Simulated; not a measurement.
# V2Ca6N6, r2SCAN: a self-consistent calculation at fixed positions

Program: an electronic-structure code (development build), plane waves with its own PAW datasets. The cell is a slab in vacuum. It was generated, and needn't be a real material.

## Input

Lengths are in Å, energies in eV and positions fractional. Keys for the starting density, mixing and convergence are left out.

```yaml
crystal:
  lattice:
    - [6.827092, 0.0, 0.0]
    - [-1.177451, 6.660195, 0.0]
    - [0.0, 0.0, 19.74944712]
  atoms:
    - { symbol: V, position: [0.821009, 0.70232, 0.55928664] }
    - { symbol: V, position: [0.193712, 0.292347, 0.44435968] }
    - { symbol: Ca, position: [0.392531, 0.128826, 0.55795656] }
    - { symbol: Ca, position: [0.611887, 0.891874, 0.43197463] }
    - { symbol: Ca, position: [0.900707, 0.134806, 0.56642762] }
    - { symbol: Ca, position: [0.062284, 0.811051, 0.44681929] }
    - { symbol: Ca, position: [0.316896, 0.586205, 0.56960821] }
    - { symbol: Ca, position: [0.699806, 0.390492, 0.43583475] }
    - { symbol: "N", position: [0.618417, 0.858596, 0.55949216] }
    - { symbol: "N", position: [0.355226, 0.131048, 0.44047884] }
    - { symbol: "N", position: [0.310136, 0.587488, 0.43484942] }
    - { symbol: "N", position: [0.65755, 0.438768, 0.56077417] }
    - { symbol: "N", position: [0.920857, 0.186382, 0.4303918] }
    - { symbol: "N", position: [0.095069, 0.825927, 0.56919385] }
kpoints:
  mp_grid: { grid: [3, 3, 1], shift: [0.0, 0.0, 0.0] }
magnetization:
  spin_polarized: false
scf:
  occupations: { method: fermi_dirac }
  lower_state_search: "off"
hamiltonian:
  pseudopotentials: { kind: paw }
  xc: r2scan
efield:
  axis: 3
  dipole_correction: true
basis:
  ecutwfc: 500
```

## Result

- Free energy: -19082.5843 eV per cell, -1363.0417 eV per atom (its zero depends on the PAW datasets)
- Energy extrapolated to zero smearing: -19082.5801 eV per cell
- Valence electrons: 116
- k-points at the start of the run: 5
- Spin: not polarised

Electrons near each atom are the smooth valence density's integral over a sphere (radii in Å: V 1.40, Ca 1.40, N 1.02). The spheres may overlap, only waves up to 11 Å⁻¹ are summed, and the values aren't ionic charges.

| Atom | Electrons |
|---|---|
| V 1 | 12.82 |
| V 2 | 13.17 |
| Ca 3 | 8.55 |
| Ca 4 | 8.43 |
| Ca 5 | 8.46 |
| Ca 6 | 8.55 |
| Ca 7 | 8.46 |
| Ca 8 | 8.55 |
| N 9 | 4.80 |
| N 10 | 4.99 |
| N 11 | 4.64 |
| N 12 | 4.71 |
| N 13 | 4.79 |
| N 14 | 4.79 |

Long-wave Fourier components of the smooth valence density, as its integral over the cell times exp(-iG·r), in electrons:

| h k l | d, Å | Re | Im |
|---|---|---|---|
| 0 0 1 | 19.749 | -106 | 0.62 |
| 0 0 2 | 9.875 | 78.2 | -0.95 |
| 1 0 0 | 6.723 | 1.95 | 0.27 |
| 0 1 0 | 6.660 | 2.67 | 0.38 |
| 0 0 3 | 6.583 | -40.4 | 0.82 |
| 1 0 1 | 6.364 | -5.90 | -0.18 |
| 1 0 -1 | 6.364 | 2.20 | 0.02 |
| 0 1 1 | 6.311 | -9.63 | -0.33 |
| 0 1 -1 | 6.311 | 4.67 | -0.21 |
| 1 0 2 | 5.557 | 9.21 | 0.01 |
| 1 0 -2 | 5.557 | -6.00 | -0.82 |
| 0 1 2 | 5.522 | 14.7 | 0.02 |
| 0 1 -2 | 5.522 | -10.8 | -0.07 |
| 1 -1 0 | 5.206 | 11.9 | -0.62 |

This state isn't known to be the ground state.
